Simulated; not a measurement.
# BiLa, PBE: a self-consistent calculation at fixed positions

Program: an electronic-structure code (development build), plane waves with its own PAW datasets. The cell is a known structure type with other elements put in, at an estimated volume. It was generated, and needn't be a real material.

## Input

Lengths are in Å, energies in eV and positions fractional. Keys for the starting density, mixing and convergence are left out.

```yaml
crystal:
  lattice:
    - [4.017344, 0.0, 0.0]
    - [0.0, 4.017344, 0.0]
    - [0.0, 0.0, 4.017344]
  atoms:
    - { symbol: Bi, position: [0.0, 0.0, 0.0] }
    - { symbol: La, position: [0.5, 0.5, 0.5] }
kpoints:
  mp_grid: { grid: [5, 5, 5], shift: [0.0, 0.0, 0.0] }
magnetization:
  spin_polarized: false
scf:
  occupations: { method: cold, width: 0.0379 }
  lower_state_search: "off"
hamiltonian:
  pseudopotentials: { kind: paw }
  xc: pbe
basis:
  ecutwfc: 420
```

## Result

- Free energy: -18648.3104 eV per cell, -9324.1552 eV per atom (its zero depends on the PAW datasets)
- Energy extrapolated to zero smearing: -18648.3102 eV per cell
- Valence electrons: 26
- k-points at the start of the run: 10
- Spin: not polarised

Electrons near each atom are the smooth valence density's integral over a sphere (radii in Å: Bi 1.40, La 1.40). The spheres may overlap, only waves up to 11 Å⁻¹ are summed, and the values aren't ionic charges.

| Atom | Electrons |
|---|---|
| Bi 1 | 12.99 |
| La 2 | 8.19 |

Long-wave Fourier components of the smooth valence density, as its integral over the cell times exp(-iG·r), in electrons:

| h k l | d, Å | Re | Im |
|---|---|---|---|
| 0 0 1 | 4.017 | 4.40 | 0.00 |
| 0 1 0 | 4.017 | 4.40 | 0.00 |
| 1 0 0 | 4.017 | 4.40 | 0.00 |
| 0 1 1 | 2.841 | 11.0 | 0.00 |
| 0 1 -1 | 2.841 | 11.0 | 0.00 |
| 1 0 1 | 2.841 | 11.0 | 0.00 |
| 1 0 -1 | 2.841 | 11.0 | 0.00 |
| 1 1 0 | 2.841 | 11.0 | 0.00 |
| 1 -1 0 | 2.841 | 11.0 | 0.00 |
| 1 1 1 | 2.319 | 3.16 | 0.00 |
| 1 1 -1 | 2.319 | 3.16 | 0.00 |
| 1 -1 1 | 2.319 | 3.16 | 0.00 |
| 1 -1 -1 | 2.319 | 3.16 | 0.00 |
| 0 0 2 | 2.009 | 5.72 | 0.00 |

This state isn't known to be the ground state.
